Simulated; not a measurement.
# Ca2S2O8, a composed functional: a self-consistent calculation at fixed positions

Program: an electronic-structure code (development build), plane waves with its own PAW datasets. The cell is a slab in vacuum. It was generated, and needn't be a real material.

## Input

Lengths are in Å, energies in eV and positions fractional. Keys for the starting density, mixing and convergence are left out.

```yaml
crystal:
  lattice:
    - [4.741101, 0.0, 0.0]
    - [-0.494508, -8.400471, 0.0]
    - [0.0, 0.0, 14.873887]
  atoms:
    - { symbol: Ca, position: [0.691808, 0.065808, 0.154086] }
    - { symbol: Ca, position: [0.391098, 0.617904, 0.110879] }
    - { symbol: S, position: [0.903549, 0.477469, 0.238786] }
    - { symbol: S, position: [0.170873, 0.224494, 0.027306] }
    - { symbol: O, position: [0.72506, 0.839147, 0.057863] }
    - { symbol: O, position: [0.343886, 0.832568, 0.207901] }
    - { symbol: O, position: [0.767498, 0.311708, 0.226324] }
    - { symbol: O, position: [0.304317, 0.384015, 0.035603] }
    - { symbol: O, position: [0.849096, 0.57115, 0.163538] }
    - { symbol: O, position: [0.857315, 0.227374, 0.016095] }
    - { symbol: O, position: [0.211376, 0.462249, 0.255313] }
    - { symbol: O, position: [0.203909, 0.127711, 0.107154] }
kpoints:
  mp_grid: { grid: [4, 2, 1], shift: [0.0, 0.5, 0.0] }
magnetization:
  spin_polarized: false
scf:
  occupations: { method: fermi_dirac }
  lower_state_search: "off"
hamiltonian:
  pseudopotentials: { kind: paw }
  xc: { exchange: { pbe: 0.2, rpbe: 0.8 }, correlation: pbe }
basis:
  ecutwfc: 420
```

## Result

- Free energy: -9996.1496 eV per cell, -833.0125 eV per atom (its zero depends on the PAW datasets)
- Energy extrapolated to zero smearing: -9995.9356 eV per cell
- Valence electrons: 80
- k-points at the start of the run: 4
- Spin: not polarised

Electrons near each atom are the smooth valence density's integral over a sphere (radii in Å: Ca 1.40, S 1.32, O 0.95). The spheres may overlap, only waves up to 11 Å⁻¹ are summed, and the values aren't ionic charges.

| Atom | Electrons |
|---|---|
| Ca 1 | 8.35 |
| Ca 2 | 8.43 |
| S 3 | 8.98 |
| S 4 | 8.96 |
| O 5 | 5.33 |
| O 6 | 5.33 |
| O 7 | 5.85 |
| O 8 | 5.95 |
| O 9 | 6.04 |
| O 10 | 5.85 |
| O 11 | 5.84 |
| O 12 | 5.96 |

Long-wave Fourier components of the smooth valence density, as the integral over the cell of the density times exp(-iG·r), in electrons:

| h k l | d, Å | Re | Im |
|---|---|---|---|
| 0 0 1 | 14.874 | 46.1 | -51.1 |
| 0 1 0 | 8.400 | -9.24 | -11.4 |
| 0 0 2 | 7.437 | -4.29 | -41.4 |
| 0 1 1 | 7.314 | -1.78 | 0.49 |
| 0 1 -1 | 7.314 | 3.20 | -17.7 |
| 0 1 2 | 5.568 | 9.44 | -8.17 |
| 0 1 -2 | 5.568 | 8.38 | -5.08 |
| 0 0 3 | 4.958 | -9.90 | -7.28 |
| 1 0 0 | 4.733 | 0.86 | 0.36 |
| 1 0 1 | 4.510 | 0.62 | -0.23 |
| 1 0 -1 | 4.510 | -2.52 | -0.61 |
| 0 1 3 | 4.270 | -0.27 | -19.4 |
| 0 1 -3 | 4.270 | -3.55 | -1.09 |
| 1 -1 0 | 4.231 | -5.31 | 17.9 |

This state isn't known to be the ground state.
